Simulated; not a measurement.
# Cl6Br2SbCd3, PBE: a self-consistent calculation at fixed positions

Program: an electronic-structure code (development build), plane waves with its own PAW datasets. The cell is a known structure type with other elements put in, at an estimated volume. It was generated, and needn't be a real material.

## Input

Lengths are in Å, energies in eV and positions fractional. Keys for the starting density, mixing and convergence are left out.

```yaml
crystal:
  lattice:
    - [6.772162, 0.0, 0.0]
    - [1.057101, 6.773729, 0.0]
    - [0.898337, 0.122406, 7.304829]
  atoms:
    - { symbol: Cl, position: [0.71297, 0.69571, 0.44137] }
    - { symbol: Cl, position: [0.28703, 0.30429, 0.55863] }
    - { symbol: Cl, position: [0.84648, 0.2263, 0.49574] }
    - { symbol: Cl, position: [0.15352, 0.7737, 0.50426] }
    - { symbol: Br, position: [0.49223, 0.24783, 0.90691] }
    - { symbol: Br, position: [0.50777, 0.75217, 0.09309] }
    - { symbol: Sb, position: [0.0, 0.5, 0.5] }
    - { symbol: Cd, position: [0.66146, 0.23133, 0.16842] }
    - { symbol: Cd, position: [0.33854, 0.76867, 0.83158] }
    - { symbol: Cd, position: [0.0, 0.0, 0.0] }
    - { symbol: Cl, position: [0.09859, 0.47391, 0.19884] }
    - { symbol: Cl, position: [0.90141, 0.52609, 0.80116] }
kpoints:
  mp_grid: { grid: [3, 3, 3], shift: [0.5, 0.0, 0.5] }
magnetization:
  spin_polarized: false
scf:
  occupations: { method: fermi_dirac }
  lower_state_search: "off"
hamiltonian:
  pseudopotentials: { kind: paw }
  xc: pbe
basis:
  ecutwfc: 420
```

## Result

- Free energy: -43294.9082 eV per cell, -3607.9090 eV per atom (its zero depends on the PAW datasets)
- Energy extrapolated to zero smearing: -43294.8497 eV per cell
- Valence electrons: 131
- k-points at the start of the run: 14
- Spin: not polarised

Electrons near each atom are the smooth valence density's integral over a sphere (radii in Å: Cl 1.28, Br 1.40, Sb 1.40, Cd 1.40). The spheres may overlap, only waves up to 11 Å⁻¹ are summed, and the values aren't ionic charges.

| Atom | Electrons |
|---|---|
| Cl 1 | 6.31 |
| Cl 2 | 6.31 |
| Cl 3 | 6.29 |
| Cl 4 | 6.29 |
| Br 5 | 6.15 |
| Br 6 | 6.15 |
| Sb 7 | 13.77 |
| Cd 8 | 18.70 |
| Cd 9 | 18.70 |
| Cd 10 | 18.65 |
| Cl 11 | 6.32 |
| Cl 12 | 6.32 |

Long-wave Fourier components of the smooth valence density, as its integral over the cell times exp(-iG·r), in electrons:

| h k l | d, Å | Re | Im |
|---|---|---|---|
| 0 0 1 | 7.305 | 13.3 | 0.00 |
| 0 1 0 | 6.773 | -4.73 | 0.00 |
| 1 0 0 | 6.644 | 14.3 | 0.00 |
| 1 0 1 | 5.232 | 9.95 | 0.00 |
| 1 1 0 | 5.148 | 22.0 | 0.00 |
| 0 1 1 | 5.008 | 7.49 | 0.00 |
| 0 1 -1 | 4.926 | 51.0 | 0.00 |
| 1 0 -1 | 4.649 | -35.4 | 0.00 |
| 1 1 1 | 4.431 | 50.1 | 0.00 |
| 1 -1 0 | 4.421 | -28.3 | 0.00 |
| 1 1 -1 | 4.016 | 19.9 | 0.00 |
| 1 -1 1 | 3.901 | 7.74 | 0.00 |
| 1 -1 -1 | 3.674 | 9.07 | 0.00 |
| 0 0 2 | 3.652 | 20.9 | 0.00 |

This state isn't known to be the ground state.
